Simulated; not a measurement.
# Sb2Au2Ba2, PBE: a self-consistent calculation at fixed positions

Program: an electronic-structure code (development build), plane waves with its own PAW datasets. The cell is a known structure type with other elements put in, then strained and with its atoms displaced. It was generated, and needn't be a real material.

## Input

Lengths are in Å, energies in eV and positions fractional. Keys for the starting density, mixing and convergence are left out.

```yaml
crystal:
  lattice:
    - [2.439557, 4.303099, 0.064905]
    - [-2.441435, 4.304184, 0.097933]
    - [-0.062466, 0.177812, 9.238229]
  atoms:
    - { symbol: Sb, position: [0.333895, 0.350537, 0.743137] }
    - { symbol: Sb, position: [0.651695, 0.665742, 0.25587] }
    - { symbol: Au, position: [0.003995, 0.997877, 0.009585] }
    - { symbol: Au, position: [0.98042, 0.025421, 0.497859] }
    - { symbol: Ba, position: [0.320811, 0.335643, 0.250798] }
    - { symbol: Ba, position: [0.665601, 0.668611, 0.747243] }
kpoints:
  mp_grid: { grid: [4, 4, 2], shift: [0.5, 0.0, 0.0] }
magnetization:
  spin_polarized: false
scf:
  occupations: { method: fermi_dirac, width: 0.1449 }
  lower_state_search: "off"
hamiltonian:
  pseudopotentials: { kind: paw }
  xc: pbe
basis:
  ecutwfc: 420
```

## Result

- Free energy: -51164.8107 eV per cell, -8527.4685 eV per atom (its zero depends on the PAW datasets)
- Energy extrapolated to zero smearing: -51164.6954 eV per cell
- Valence electrons: 88
- k-points at the start of the run: 16
- Spin: not polarised

Electrons near each atom are the smooth valence density's integral over a sphere (radii in Å: Sb 1.40, Au 1.40, Ba 1.40). The spheres may overlap, only waves up to 11 Å⁻¹ are summed, and the values aren't ionic charges.

| Atom | Electrons |
|---|---|
| Sb 1 | 13.23 |
| Sb 2 | 13.22 |
| Au 3 | 17.66 |
| Au 4 | 17.65 |
| Ba 5 | 7.57 |
| Ba 6 | 7.57 |

Long-wave Fourier components of the smooth valence density, as the integral over the cell of the density times exp(-iG·r), in electrons:

| h k l | d, Å | Re | Im |
|---|---|---|---|
| 0 0 1 | 9.233 | -1.35 | -1.33 |
| 0 0 2 | 4.616 | -4.93 | -1.74 |
| 1 1 0 | 4.301 | 14.7 | -0.83 |
| 0 1 0 | 4.245 | 11.6 | -1.47 |
| 1 0 0 | 4.245 | 12.2 | 0.66 |
| 1 1 1 | 3.957 | -10.7 | -0.33 |
| 0 1 1 | 3.902 | 9.84 | 0.58 |
| 1 0 1 | 3.867 | 9.71 | -2.67 |
| 1 0 -1 | 3.846 | -8.51 | -1.46 |
| 1 1 -1 | 3.843 | 11.4 | 1.02 |
| 0 1 -1 | 3.813 | -8.46 | 4.22 |
| 1 1 2 | 3.209 | 37.6 | -1.61 |
| 0 1 2 | 3.174 | 37.3 | -3.34 |
| 1 0 2 | 3.136 | 36.4 | 0.68 |

This state isn't known to be the ground state.
